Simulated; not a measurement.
# YZn4As3, PBE: a self-consistent calculation at fixed positions

Program: an electronic-structure code (development build), plane waves with its own PAW datasets. The cell is a known structure type with other elements put in, at an estimated volume. It was generated, and needn't be a real material.

## Input

Lengths are in Å, energies in eV and positions fractional. Keys for the starting density, mixing and convergence are left out.

```yaml
crystal:
  lattice:
    - [2.11668, 3.666191, 0.0]
    - [-2.11668, 3.666191, 0.0]
    - [0.0, -2.444128, 11.121359]
  atoms:
    - { symbol: "Y", position: [0.5, 0.5, 0.5] }
    - { symbol: Zn, position: [0.09206, 0.09206, 0.27618] }
    - { symbol: Zn, position: [0.90794, 0.90794, 0.72382] }
    - { symbol: Zn, position: [0.3006, 0.3006, 0.9018] }
    - { symbol: Zn, position: [0.6994, 0.6994, 0.0982] }
    - { symbol: As, position: [0.22599, 0.22599, 0.67797] }
    - { symbol: As, position: [0.77401, 0.77401, 0.32203] }
    - { symbol: As, position: [0.0, 0.0, 0.0] }
kpoints:
  mp_grid: { grid: [5, 5, 2], shift: [0.0, 0.0, 0.5] }
magnetization:
  spin_polarized: false
scf:
  occupations: { method: fermi_dirac }
  lower_state_search: "off"
hamiltonian:
  pseudopotentials: { kind: paw }
  xc: pbe
basis:
  ecutwfc: 420
```

## Result

- Free energy: -31695.4860 eV per cell, -3961.9357 eV per atom (its zero depends on the PAW datasets)
- Energy extrapolated to zero smearing: -31695.4238 eV per cell
- Valence electrons: 104
- k-points at the start of the run: 15
- Spin: not polarised

Electrons near each atom are the smooth valence density's integral over a sphere (radii in Å: Y 1.40, Zn 1.40, As 1.40). The spheres may overlap, only waves up to 11 Å⁻¹ are summed, and the values aren't ionic charges.

| Atom | Electrons |
|---|---|
| Y 1 | 8.73 |
| Zn 2 | 11.26 |
| Zn 3 | 11.26 |
| Zn 4 | 11.17 |
| Zn 5 | 11.17 |
| As 6 | 14.25 |
| As 7 | 14.25 |
| As 8 | 14.06 |

Long-wave Fourier components of the smooth valence density, as its integral over the cell times exp(-iG·r), in electrons:

| h k l | d, Å | Re | Im |
|---|---|---|---|
| 0 0 1 | 11.121 | 6.73 | 0.00 |
| 0 0 2 | 5.561 | -7.67 | 0.00 |
| 0 0 3 | 3.707 | 30.9 | 0.00 |
| 1 0 0 | 3.644 | 18.1 | 0.00 |
| 0 1 0 | 3.644 | 18.1 | 0.00 |
| 1 1 -1 | 3.644 | 18.1 | 0.00 |
| 0 1 -1 | 3.581 | -11.4 | 0.00 |
| 1 0 -1 | 3.581 | -11.4 | 0.00 |
| 1 1 0 | 3.581 | -11.4 | 0.00 |
| 0 1 1 | 3.356 | 27.6 | 0.00 |
| 1 0 1 | 3.356 | 27.6 | 0.00 |
| 1 1 -2 | 3.356 | 27.6 | 0.00 |
| 1 0 -2 | 3.213 | -15.0 | 0.00 |
| 0 1 -2 | 3.213 | -15.0 | 0.00 |

This state isn't known to be the ground state.
